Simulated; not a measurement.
# F6BiPd, LDA +U: a self-consistent calculation at fixed positions

Program: an electronic-structure code (development build), plane waves with its own PAW datasets. The cell is a known structure type with other elements put in, then strained and with its atoms displaced. It was generated, and needn't be a real material.

## Input

Lengths are in Å, energies in eV and positions fractional. Keys for the starting density, mixing and convergence are left out.

```yaml
crystal:
  lattice:
    - [5.295711, -0.012944, -0.008898]
    - [-2.659065, 4.598894, 0.017464]
    - [-2.659993, 1.55147, 5.024147]
  atoms:
    - { symbol: F, position: [0.239006, 0.103927, 0.754689] }
    - { symbol: F, position: [0.882836, 0.409766, 0.733909] }
    - { symbol: F, position: [0.516064, 0.746399, 0.732435] }
    - { symbol: F, position: [0.750634, 0.882263, 0.272405] }
    - { symbol: F, position: [0.065641, 0.535162, 0.22817] }
    - { symbol: F, position: [0.414035, 0.247742, 0.276442] }
    - { symbol: Bi, position: [0.463442, 0.464428, 0.476621] }
    - { symbol: Pd, position: [0.023505, 0.986576, 0.023144] }
kpoints:
  mp_grid: { grid: [4, 4, 4], shift: [0.5, 0.5, 0.5] }
magnetization:
  spin_polarized: false
scf:
  occupations: { method: cold, width: 0.0428 }
  lower_state_search: "off"
hamiltonian:
  pseudopotentials: { kind: paw }
  xc: lda
  hubbard:
    projectors: all-electron-ortho-atomic
    sites: [{ species: Pd, l: d, u_eff: 1.72 }]
basis:
  ecutwfc: 420
```

## Result

- Free energy: -23686.6065 eV per cell, -2960.8258 eV per atom (its zero depends on the PAW datasets)
- Energy extrapolated to zero smearing: -23686.6063 eV per cell
- Valence electrons: 75
- k-points at the start of the run: 32
- Spin: not polarised

Electrons near each atom are the smooth valence density's integral over a sphere (radii in Å: F 0.96, Bi 1.40, Pd 1.40). The spheres may overlap, only waves up to 11 Å⁻¹ are summed, and the values aren't ionic charges.

| Atom | Electrons |
|---|---|
| F 1 | 6.66 |
| F 2 | 6.62 |
| F 3 | 6.55 |
| F 4 | 6.63 |
| F 5 | 6.66 |
| F 6 | 6.77 |
| Bi 7 | 13.17 |
| Pd 8 | 16.86 |

Eigenvalues of the Hubbard occupation matrices (for one spin):

- Pd 8 4d: 0.52 0.79 0.99 0.99 0.99

Long-wave Fourier components of the smooth valence density, as its integral over the cell times exp(-iG·r), in electrons:

| h k l | d, Å | Re | Im |
|---|---|---|---|
| 0 0 1 | 5.015 | 1.45 | -3.51 |
| 1 -1 -1 | 4.404 | 2.63 | 2.35 |
| 0 1 0 | 4.385 | 2.11 | -2.59 |
| 1 0 0 | 4.380 | 3.14 | -5.26 |
| 0 1 1 | 3.930 | 22.0 | 3.70 |
| 1 -1 0 | 3.913 | 22.7 | -2.14 |
| 1 0 -1 | 3.911 | 23.1 | 1.00 |
| 1 -1 -2 | 2.919 | 16.6 | -6.57 |
| 1 0 1 | 2.906 | 20.9 | -3.00 |
| 0 1 -1 | 2.902 | 17.5 | 2.46 |
| 1 -2 -1 | 2.656 | 8.38 | -4.60 |
| 2 -1 -1 | 2.648 | -3.11 | -5.82 |
| 1 1 0 | 2.645 | 1.92 | -0.72 |
| 0 1 2 | 2.523 | 7.12 | -0.64 |

This state isn't known to be the ground state.
